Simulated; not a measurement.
# Br2B2N2H10, a composed functional: a self-consistent calculation at fixed positions

Program: an electronic-structure code (development build), plane waves with its own PAW datasets. The cell is a known structure type with other elements put in, then strained and with its atoms displaced. It was generated, and needn't be a real material.

## Input

Lengths are in Å, energies in eV and positions fractional. Keys for the starting density, mixing and convergence are left out.

```yaml
crystal:
  lattice:
    - [3.487656, 3.07749, 0.004468]
    - [3.496113, -3.08706, 0.003886]
    - [-0.010333, -0.000815, -8.63549]
  atoms:
    - { symbol: Br, position: [0.659075, 0.34932, 0.155126] }
    - { symbol: Br, position: [0.347803, 0.642951, 0.65838] }
    - { symbol: B, position: [0.851254, 0.154307, 0.984453] }
    - { symbol: B, position: [0.13532, 0.841594, 0.475872] }
    - { symbol: "N", position: [0.097711, 0.878015, 0.042146] }
    - { symbol: "N", position: [0.901106, 0.09513, 0.550409] }
    - { symbol: H, position: [0.967389, 0.303112, 0.917845] }
    - { symbol: H, position: [0.038986, 0.687183, 0.395713] }
    - { symbol: H, position: [0.690862, 0.044177, 0.907519] }
    - { symbol: H, position: [0.314189, 0.968243, 0.416244] }
    - { symbol: H, position: [0.216691, 0.780057, 0.958229] }
    - { symbol: H, position: [0.778175, 0.230078, 0.462865] }
    - { symbol: H, position: [0.015928, 0.742196, 0.116073] }
    - { symbol: H, position: [0.99059, 0.239671, 0.620355] }
    - { symbol: H, position: [0.264826, 0.995869, 0.117257] }
    - { symbol: H, position: [0.727322, 0.015841, 0.615928] }
kpoints:
  mp_grid: { grid: [4, 4, 2], shift: [0.5, 0.5, 0.5] }
magnetization:
  spin_polarized: false
scf:
  occupations: { method: fermi_dirac }
  lower_state_search: "off"
hamiltonian:
  pseudopotentials: { kind: paw }
  xc: { exchange: { pbe: 0.71, b88: 0.29 }, correlation: pbesol }
basis:
  ecutwfc: 420
```

## Result

- Free energy: -6835.8304 eV per cell, -427.2394 eV per atom (its zero depends on the PAW datasets)
- Energy extrapolated to zero smearing: -6835.8304 eV per cell
- Valence electrons: 40
- k-points at the start of the run: 16
- Spin: not polarised

Electrons near each atom are the smooth valence density's integral over a sphere (radii in Å: Br 1.40, B 1.15, N 1.02, H 0.66). The spheres may overlap, only waves up to 11 Å⁻¹ are summed, and the values aren't ionic charges.

| Atom | Electrons |
|---|---|
| Br 1 | 6.28 |
| Br 2 | 6.19 |
| B 3 | 3.72 |
| B 4 | 3.56 |
| N 5 | 5.43 |
| N 6 | 5.42 |
| H 7 | 0.89 |
| H 8 | 0.85 |
| H 9 | 0.83 |
| H 10 | 0.81 |
| H 11 | 1.00 |
| H 12 | 0.81 |
| H 13 | 0.97 |
| H 14 | 0.93 |
| H 15 | 0.69 |
| H 16 | 0.83 |

Long-wave Fourier components of the smooth valence density, as its integral over the cell times exp(-iG·r), in electrons:

| h k l | d, Å | Re | Im |
|---|---|---|---|
| 0 0 1 | 8.636 | 0.27 | 0.15 |
| 0 1 0 | 4.628 | 5.88 | 0.29 |
| 1 0 0 | 4.615 | 6.79 | 0.19 |
| 0 0 2 | 4.318 | 10.2 | -10.9 |
| 0 1 -1 | 4.082 | 1.85 | -1.66 |
| 0 1 1 | 4.077 | -2.42 | -1.26 |
| 1 0 -1 | 4.073 | -2.35 | 1.94 |
| 1 0 1 | 4.067 | 2.72 | 1.60 |
| 1 1 0 | 3.492 | 18.8 | 0.84 |
| 1 1 -1 | 3.240 | 0.29 | -0.20 |
| 1 1 1 | 3.235 | 0.03 | 0.32 |
| 0 1 -2 | 3.159 | 8.53 | -0.54 |
| 1 0 -2 | 3.156 | 8.11 | -0.53 |
| 0 1 2 | 3.155 | 8.05 | 1.01 |

This state isn't known to be the ground state.
